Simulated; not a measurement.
# Mo6Sn2, a composed functional: a self-consistent calculation at fixed positions

Program: an electronic-structure code (development build), plane waves with its own PAW datasets. The cell is strained, with displaced atoms. It was generated, and needn't be a real material.

## Input

Lengths are in Å, energies in eV and positions fractional. Keys for the starting density, mixing and convergence are left out.

```yaml
crystal:
  lattice:
    - [5.046974, -0.03611, -0.101371]
    - [-0.03611, 5.112302, 0.005003]
    - [-0.101371, 0.005003, 5.066293]
  atoms:
    - { symbol: Mo, position: [0.230056, 0.97926, 0.48807] }
    - { symbol: Mo, position: [0.498322, 0.728878, 0.971122] }
    - { symbol: Mo, position: [0.761998, 0.035342, 0.530528] }
    - { symbol: Mo, position: [0.528223, 0.253536, 0.964376] }
    - { symbol: Mo, position: [0.989459, 0.567439, 0.739569] }
    - { symbol: Mo, position: [0.000184, 0.510965, 0.252548] }
    - { symbol: Sn, position: [0.999922, 0.003946, 0.002499] }
    - { symbol: Sn, position: [0.517771, 0.514441, 0.498973] }
kpoints:
  mp_grid: { grid: [4, 4, 4], shift: [0.5, 0.5, 0.0] }
magnetization:
  spin_polarized: false
scf:
  occupations: { method: fermi_dirac }
  lower_state_search: "off"
hamiltonian:
  pseudopotentials: { kind: paw }
  xc: { exchange: rpbe, correlation: pbe }
basis:
  ecutwfc: 420
```

## Result

- Free energy: -41841.0644 eV per cell, -5230.1331 eV per atom (its zero depends on the PAW datasets)
- Energy extrapolated to zero smearing: -41840.9787 eV per cell
- Valence electrons: 112
- k-points at the start of the run: 32
- Spin: not polarised

Electrons near each atom are the smooth valence density's integral over a sphere (radii in Å: Mo 1.40, Sn 1.40). The spheres may overlap, only waves up to 11 Å⁻¹ are summed, and the values aren't ionic charges.

| Atom | Electrons |
|---|---|
| Mo 1 | 12.92 |
| Mo 2 | 12.91 |
| Mo 3 | 12.96 |
| Mo 4 | 12.87 |
| Mo 5 | 13.01 |
| Mo 6 | 12.85 |
| Sn 7 | 12.81 |
| Sn 8 | 12.79 |

Long-wave Fourier components of the smooth valence density, as its integral over the cell times exp(-iG·r), in electrons:

| h k l | d, Å | Re | Im |
|---|---|---|---|
| 0 1 0 | 5.112 | -1.06 | 5.05 |
| 0 0 1 | 5.063 | -1.15 | 5.56 |
| 1 0 0 | 5.044 | 2.49 | 3.91 |
| 1 0 -1 | 3.647 | 1.76 | 4.31 |
| 1 -1 0 | 3.616 | -0.09 | -5.01 |
| 0 1 1 | 3.600 | -2.06 | 0.94 |
| 0 1 -1 | 3.595 | 2.50 | -2.05 |
| 1 1 0 | 3.565 | 9.08 | 1.54 |
| 1 0 1 | 3.504 | -4.91 | -3.20 |
| 1 -1 -1 | 2.985 | 0.11 | 0.52 |
| 1 1 -1 | 2.953 | 3.59 | 0.18 |
| 1 -1 1 | 2.902 | 2.77 | 1.31 |
| 1 1 1 | 2.878 | -5.07 | 2.36 |
| 0 2 0 | 2.556 | 23.9 | -9.85 |

This state isn't known to be the ground state.
